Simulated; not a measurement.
# Tm2Ir4TiF6Zr, PBE: a self-consistent calculation at fixed positions

Program: an electronic-structure code (development build), plane waves with its own PAW datasets. The cell is a stack of two films. It was generated, and needn't be a real material.

## Input

Lengths are in Å, energies in eV and positions fractional. Keys for the starting density, mixing and convergence are left out.

```yaml
crystal:
  lattice:
    - [5.505671, -0.016808, -0.033507]
    - [2.767392, -4.820758, 0.000508]
    - [-0.057831, -0.034402, 9.553136]
  atoms:
    - { symbol: Tm, position: [0.35427, 0.661884, 0.079807] }
    - { symbol: Tm, position: [0.656833, 0.012532, 0.197988] }
    - { symbol: Ir, position: [0.115219, 0.514241, 0.312763] }
    - { symbol: Ir, position: [0.108251, 0.00808, 0.345035] }
    - { symbol: Ir, position: [0.969786, 0.363341, 0.144882] }
    - { symbol: Ir, position: [0.633904, 0.541752, 0.336214] }
    - { symbol: Ti, position: [0.492315, 0.984857, 0.899681] }
    - { symbol: F, position: [0.214941, 0.129796, 0.757339] }
    - { symbol: F, position: [0.534227, 0.40877, 0.49008] }
    - { symbol: F, position: [0.721093, 0.62733, 0.781609] }
    - { symbol: F, position: [0.992383, 0.996572, 0.501016] }
    - { symbol: F, position: [0.05166, 0.404393, 0.514275] }
    - { symbol: F, position: [0.711879, 0.122219, 0.776538] }
    - { symbol: Zr, position: [0.84031, 0.305545, 0.629857] }
kpoints:
  mp_grid: { grid: [4, 4, 2], shift: [0.5, 0.0, 0.0] }
magnetization:
  spin_polarized: false
scf:
  occupations: { method: fermi_dirac }
  lower_state_search: "off"
hamiltonian:
  pseudopotentials: { kind: paw }
  xc: pbe
basis:
  ecutwfc: 420
```

## Result

- Free energy: -85094.1578 eV per cell, -6078.1541 eV per atom (its zero depends on the PAW datasets)
- Energy extrapolated to zero smearing: -85093.6896 eV per cell
- Valence electrons: 180
- k-points at the start of the run: 16
- Spin: not polarised

Electrons near each atom are the smooth valence density's integral over a sphere (radii in Å: Tm 1.40, Ir 1.40, Ti 1.40, F 0.96, Zr 1.40). The spheres may overlap, only waves up to 11 Å⁻¹ are summed, and the values aren't ionic charges.

| Atom | Electrons |
|---|---|
| Tm 1 | 21.01 |
| Tm 2 | 21.00 |
| Ir 3 | 16.51 |
| Ir 4 | 17.02 |
| Ir 5 | 16.41 |
| Ir 6 | 16.49 |
| Ti 7 | 10.99 |
| F 8 | 6.76 |
| F 9 | 6.88 |
| F 10 | 6.72 |
| F 11 | 7.12 |
| F 12 | 6.83 |
| F 13 | 6.74 |
| Zr 14 | 10.70 |

Long-wave Fourier components of the smooth valence density, as its integral over the cell times exp(-iG·r), in electrons:

| h k l | d, Å | Re | Im |
|---|---|---|---|
| 0 0 1 | 9.552 | -3.26 | -50.9 |
| 0 1 0 | 4.812 | -6.06 | -9.86 |
| 1 1 0 | 4.791 | 7.62 | -20.5 |
| 0 0 2 | 4.776 | -26.4 | -1.88 |
| 1 0 0 | 4.766 | 2.57 | 8.65 |
| 0 1 1 | 4.310 | 21.2 | 31.3 |
| 1 1 -1 | 4.295 | -20.2 | 12.4 |
| 1 0 -1 | 4.289 | -19.7 | 0.74 |
| 0 1 -1 | 4.285 | -1.92 | 4.71 |
| 1 1 1 | 4.271 | -4.66 | -0.73 |
| 1 0 1 | 4.241 | -33.9 | -13.1 |
| 0 1 2 | 3.402 | -19.4 | 14.9 |
| 1 0 -2 | 3.398 | -8.12 | -18.4 |
| 1 1 -2 | 3.394 | 18.9 | 4.15 |

This state isn't known to be the ground state.
